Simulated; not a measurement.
# Eu2O4, a composed functional: a self-consistent calculation at fixed positions

Program: an electronic-structure code (development build), plane waves with its own PAW datasets. The cell is a known structure type with other elements put in, at an estimated volume. It was generated, and needn't be a real material.

## Input

Lengths are in Å, energies in eV and positions fractional. Keys for the starting density, mixing and convergence are left out.

```yaml
crystal:
  lattice:
    - [2.823492, 5.646984, 2.823492]
    - [2.823492, 0.0, 2.823492]
    - [-2.823492, 0.0, 2.823492]
  atoms:
    - { symbol: Eu, position: [0.0, 0.0, 0.0], spin: 7.0 }
    - { symbol: Eu, position: [0.5, 0.0, 0.5], spin: 7.0 }
    - { symbol: O, position: [0.25, 0.25, 0.0], spin: 0.0 }
    - { symbol: O, position: [0.75, 0.25, 0.5], spin: 0.0 }
    - { symbol: O, position: [0.25, 0.75, 0.5], spin: 0.0 }
    - { symbol: O, position: [0.75, 0.75, 0.0], spin: 0.0 }
kpoints:
  mp_grid: { grid: [3, 6, 5], shift: [0.5, 0.0, 0.5] }
magnetization:
  spin_polarized: true
scf:
  occupations: { method: fermi_dirac }
hamiltonian:
  pseudopotentials: { kind: paw }
  xc: { exchange: r2scan, correlation: pbe }
basis:
  ecutwfc: 500
```

## Result

- Free energy: -19836.1933 eV per cell, -3306.0322 eV per atom (its zero depends on the PAW datasets)
- Energy extrapolated to zero smearing: -19836.1104 eV per cell
- Valence electrons: 58
- k-points at the start of the run: 46 (the crystal's symmetry wasn't imposed)
- Spin: collinear
- Total spin moment of the cell: about 10.0 μB

Electrons near each atom are the smooth valence density's integral over a sphere (radii in Å: Eu 1.40, O 0.95). The spheres may overlap, only waves up to 11 Å⁻¹ are summed, and the values aren't ionic charges. The spin moments are the program's own, from other spheres that don't overlap.

| Atom | Electrons | Spin moment, μB |
|---|---|---|
| Eu 1 | 14.58 | 5.97 |
| Eu 2 | 14.58 | 5.97 |
| O 3 | 5.58 | -0.56 |
| O 4 | 5.58 | -0.56 |
| O 5 | 5.58 | -0.56 |
| O 6 | 5.58 | -0.56 |

Long-wave Fourier components of the smooth valence density, as its integral over the cell times exp(-iG·r), in electrons:

| h k l | d, Å | Re | Im |
|---|---|---|---|
| 0 1 0 | 3.260 | 20.5 | 0.00 |
| 1 0 1 | 3.260 | 20.5 | 0.00 |
| 1 0 -1 | 3.260 | 20.5 | 0.00 |
| 2 1 0 | 3.260 | 20.5 | 0.00 |
| 1 1 1 | 2.824 | 0.69 | 0.00 |
| 1 1 -1 | 2.824 | 0.69 | 0.00 |
| 2 0 0 | 2.824 | 0.69 | 0.00 |
| 0 0 2 | 1.996 | 23.6 | 0.00 |
| 1 -1 1 | 1.996 | 23.6 | 0.00 |
| 1 -1 -1 | 1.996 | 23.6 | 0.00 |
| 2 2 0 | 1.996 | 23.6 | 0.00 |
| 3 1 1 | 1.996 | 23.6 | 0.00 |
| 3 1 -1 | 1.996 | 23.6 | 0.00 |
| 0 1 2 | 1.703 | 8.59 | 0.00 |

This state isn't known to be the ground state.
